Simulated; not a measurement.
# Ir4Ge8Tb4, PBE: a self-consistent calculation at fixed positions

Program: an electronic-structure code (development build), plane waves with its own PAW datasets. The cell matches entry 1526085 of the Crystallography Open Database, at 0.976 times its volume per atom.

## Input

Lengths are in Å, energies in eV and positions fractional. Keys for the starting density, mixing and convergence are left out.

```yaml
crystal:
  lattice:
    - [0.0, 0.0, 8.737034]
    - [4.222906, 0.0, 0.0]
    - [2.111453, 7.90374, -4.368517]
  atoms:
    - { symbol: Ir, position: [0.3962, 0.3553, 0.2894] }
    - { symbol: Ir, position: [0.1068, 0.6447, 0.7106] }
    - { symbol: Ir, position: [0.6038, 0.6447, 0.7106] }
    - { symbol: Ir, position: [0.8932, 0.3553, 0.2894] }
    - { symbol: Ge, position: [0.6443, 0.2026, 0.5948] }
    - { symbol: Ge, position: [0.0495, 0.7974, 0.4052] }
    - { symbol: Ge, position: [0.3557, 0.7974, 0.4052] }
    - { symbol: Ge, position: [0.9505, 0.2026, 0.5948] }
    - { symbol: Ge, position: [0.5739, 0.4261, 0.1478] }
    - { symbol: Ge, position: [0.4261, 0.5739, 0.8522] }
    - { symbol: Tb, position: [0.2575, 0.0, 0.0] }
    - { symbol: Tb, position: [0.7425, 0.0, 0.0] }
    - { symbol: Ge, position: [0.0761, 0.4239, 0.1522] }
    - { symbol: Ge, position: [0.9239, 0.5761, 0.8478] }
    - { symbol: Tb, position: [0.7106, 0.7894, 0.4212] }
    - { symbol: Tb, position: [0.2894, 0.2106, 0.5788] }
kpoints:
  mp_grid: { grid: [3, 5, 3], shift: [0.0, 0.0, 0.5] }
magnetization:
  spin_polarized: false
scf:
  occupations: { method: fermi_dirac }
  lower_state_search: "off"
hamiltonian:
  pseudopotentials: { kind: paw }
  xc: pbe
basis:
  ecutwfc: 420
```

## Result

- Free energy: -121867.4717 eV per cell, -7616.7170 eV per atom (its zero depends on the PAW datasets)
- Energy extrapolated to zero smearing: -121865.8559 eV per cell
- Valence electrons: 256
- k-points at the start of the run: 16
- Spin: not polarised

Electrons near each atom are the smooth valence density's integral over a sphere (radii in Å: Ir 1.40, Ge 1.40, Tb 1.40). The spheres may overlap, only waves up to 11 Å⁻¹ are summed, and the values aren't ionic charges.

| Atom | Electrons |
|---|---|
| Ir 1 | 16.31 |
| Ir 2 | 16.31 |
| Ir 3 | 16.31 |
| Ir 4 | 16.31 |
| Ge 5 | 13.37 |
| Ge 6 | 13.37 |
| Ge 7 | 13.37 |
| Ge 8 | 13.37 |
| Ge 9 | 13.40 |
| Ge 10 | 13.40 |
| Tb 11 | 16.84 |
| Tb 12 | 16.84 |
| Ge 13 | 13.22 |
| Ge 14 | 13.22 |
| Tb 15 | 17.06 |
| Tb 16 | 17.06 |

Long-wave Fourier components of the smooth valence density, as its integral over the cell times exp(-iG·r), in electrons:

| h k l | d, Å | Re | Im |
|---|---|---|---|
| 0 0 1 | 7.904 | -23.8 | 0.00 |
| 1 0 0 | 7.647 | -1.93 | 0.00 |
| 1 0 -1 | 7.647 | -1.93 | 0.00 |
| 1 0 1 | 4.512 | -2.46 | 0.00 |
| 1 0 -2 | 4.512 | -2.46 | 0.00 |
| 2 0 -1 | 4.369 | -22.1 | 0.00 |
| 0 1 0 | 4.080 | -22.7 | 0.00 |
| 0 1 1 | 4.080 | -22.7 | 0.00 |
| 0 0 2 | 3.952 | 2.21 | 0.00 |
| 2 0 0 | 3.823 | -1.30 | 0.00 |
| 2 0 -2 | 3.823 | -1.30 | 0.00 |
| 1 1 0 | 3.802 | -3.15 | 0.00 |
| 1 -1 -1 | 3.802 | -3.15 | 0.00 |
| 1 1 -1 | 3.426 | 2.03 | 0.00 |

This state isn't known to be the ground state.
